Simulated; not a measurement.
# SmAl2Si2, PBE +U: a self-consistent calculation at fixed positions

Program: an electronic-structure code (development build), plane waves with its own PAW datasets. The cell is a slab in vacuum. It was generated, and needn't be a real material.

## Input

Lengths are in Å, energies in eV and positions fractional. Keys for the starting density, mixing and convergence are left out.

```yaml
crystal:
  lattice:
    - [4.197472, 0.0, 0.0]
    - [-2.25204, 3.44932, 0.0]
    - [0.0, 0.0, 15.924847]
  atoms:
    - { symbol: Sm, position: [0.042388, 0.989973, 0.188848] }
    - { symbol: Al, position: [0.326852, 0.632008, 0.049785] }
    - { symbol: Al, position: [0.727538, 0.370421, 0.353604] }
    - { symbol: Si, position: [0.333783, 0.681371, 0.312449] }
    - { symbol: Si, position: [0.673616, 0.309188, 0.091783] }
kpoints:
  mp_grid: { grid: [5, 5, 1], shift: [0.5, 0.5, 0.0] }
magnetization:
  spin_polarized: true
scf:
  occupations: { method: fermi_dirac, width: 0.0533 }
hamiltonian:
  pseudopotentials: { kind: paw }
  xc: pbe
  hubbard:
    projectors: all-electron-ortho-atomic
    sites: [{ species: Sm, l: f, u_eff: 2.01 }]
basis:
  ecutwfc: 420
```

## Result

- Free energy: -10589.9394 eV per cell, -2117.9879 eV per atom (its zero depends on the PAW datasets)
- Energy extrapolated to zero smearing: -10589.9213 eV per cell
- Valence electrons: 30
- k-points at the start of the run: 13
- Spin: collinear
- Total spin moment of the cell: about 5.9 μB

Electrons near each atom are the smooth valence density's integral over a sphere (radii in Å: Sm 1.40, Al 1.40, Si 1.40). The spheres may overlap, only waves up to 11 Å⁻¹ are summed, and the values aren't ionic charges. The spin moments are the program's own, from other spheres that don't overlap.

| Atom | Electrons | Spin moment, μB |
|---|---|---|
| Sm 1 | 13.87 | 5.47 |
| Al 2 | 2.12 | 0.03 |
| Al 3 | 2.11 | 0.01 |
| Si 4 | 3.46 | -0.03 |
| Si 5 | 3.57 | -0.02 |

Eigenvalues of the Hubbard occupation matrices (spin up; spin down):

- Sm 1 4f: 0.01 0.64 0.97 0.98 0.99 0.99 0.99; 0.00 0.00 0.00 0.00 0.01 0.01 0.01

Long-wave Fourier components of the smooth valence density, as the integral over the cell of the density times exp(-iG·r), in electrons:

| h k l | d, Å | Re | Im |
|---|---|---|---|
| 0 0 1 | 15.925 | 8.55 | -23.2 |
| 0 0 2 | 7.962 | -10.1 | -9.81 |
| 0 0 3 | 5.308 | -6.87 | 1.43 |
| 0 0 4 | 3.981 | -1.70 | 5.64 |
| 1 -1 0 | 3.656 | 6.62 | -3.08 |
| 1 -1 1 | 3.563 | 0.34 | -8.53 |
| 1 -1 -1 | 3.563 | 5.76 | 5.01 |
| 1 0 0 | 3.515 | 7.62 | -2.55 |
| 0 1 0 | 3.449 | 7.60 | 0.59 |
| 1 0 1 | 3.432 | 0.42 | -7.73 |
| 1 0 -1 | 3.432 | 5.53 | 7.18 |
| 0 1 1 | 3.371 | 4.07 | -8.22 |
| 0 1 -1 | 3.371 | 2.41 | 6.76 |
| 1 -1 2 | 3.322 | -9.37 | -4.62 |

This state isn't known to be the ground state. An open f shell has many self-consistent states, and a run often ends in a higher one.
